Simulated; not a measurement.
# Cs2La2Zn2Te6, r2SCAN: a self-consistent calculation at fixed positions

Program: an electronic-structure code (development build), plane waves with its own PAW datasets. The cell matches entry 4312028 of the Crystallography Open Database, at 1.010 times its volume per atom.

## Input

Lengths are in Å, energies in eV and positions fractional. Keys for the starting density, mixing and convergence are left out.

```yaml
crystal:
  lattice:
    - [2.27561121, 8.33730294, 0.0]
    - [2.27561121, -8.33730294, 0.0]
    - [0.0, 0.0, -12.12488836]
  atoms:
    - { symbol: Cs, position: [0.74199, 0.25801, 0.75] }
    - { symbol: Cs, position: [0.25801, 0.74199, 0.25] }
    - { symbol: La, position: [0.0, 0.0, 0.0] }
    - { symbol: La, position: [0.0, 0.0, 0.5] }
    - { symbol: Zn, position: [0.45906, 0.54094, 0.75] }
    - { symbol: Zn, position: [0.54094, 0.45906, 0.25] }
    - { symbol: Te, position: [0.37257, 0.62743, 0.93407] }
    - { symbol: Te, position: [0.62743, 0.37257, 0.43407] }
    - { symbol: Te, position: [0.62743, 0.37257, 0.06593] }
    - { symbol: Te, position: [0.37257, 0.62743, 0.56593] }
    - { symbol: Te, position: [0.05849, 0.94151, 0.75] }
    - { symbol: Te, position: [0.94151, 0.05849, 0.25] }
kpoints:
  mp_grid: { grid: [4, 4, 2], shift: [0.0, 0.0, 0.5] }
magnetization:
  spin_polarized: false
scf:
  occupations: { method: fermi_dirac }
  lower_state_search: "off"
hamiltonian:
  pseudopotentials: { kind: paw }
  xc: r2scan
basis:
  ecutwfc: 500
```

## Result

- Free energy: -72537.9271 eV per cell, -6044.8273 eV per atom (its zero depends on the PAW datasets)
- Energy extrapolated to zero smearing: -72537.9270 eV per cell
- Valence electrons: 160
- k-points at the start of the run: 7
- Spin: not polarised

Electrons near each atom are the smooth valence density's integral over a sphere (radii in Å: Cs 1.40, La 1.40, Zn 1.40, Te 1.40). The spheres may overlap, only waves up to 11 Å⁻¹ are summed, and the values aren't ionic charges.

| Atom | Electrons |
|---|---|
| Cs 1 | 6.69 |
| Cs 2 | 6.69 |
| La 3 | 8.13 |
| La 4 | 8.13 |
| Zn 5 | 11.12 |
| Zn 6 | 11.12 |
| Te 7 | 14.22 |
| Te 8 | 14.22 |
| Te 9 | 14.22 |
| Te 10 | 14.22 |
| Te 11 | 14.22 |
| Te 12 | 14.22 |

Long-wave Fourier components of the smooth valence density, as its integral over the cell times exp(-iG·r), in electrons:

| h k l | d, Å | Re | Im |
|---|---|---|---|
| 1 -1 0 | 8.337 | 43.4 | 0.00 |
| 1 -1 1 | 6.870 | -13.4 | 0.00 |
| 1 -1 -1 | 6.870 | 13.4 | 0.00 |
| 0 0 2 | 6.062 | -8.45 | 0.00 |
| 1 -1 2 | 4.903 | -12.6 | 0.00 |
| 1 -1 -2 | 4.903 | -12.6 | 0.00 |
| 0 1 0 | 4.391 | -18.1 | 0.00 |
| 1 0 0 | 4.391 | -18.1 | 0.00 |
| 2 -2 0 | 4.169 | -13.6 | 0.00 |
| 0 1 1 | 4.128 | -17.5 | 0.00 |
| 0 1 -1 | 4.128 | 17.5 | 0.00 |
| 1 0 1 | 4.128 | 17.5 | 0.00 |
| 1 0 -1 | 4.128 | -17.5 | 0.00 |
| 2 -2 1 | 3.942 | 5.98 | 0.00 |

This state isn't known to be the ground state.
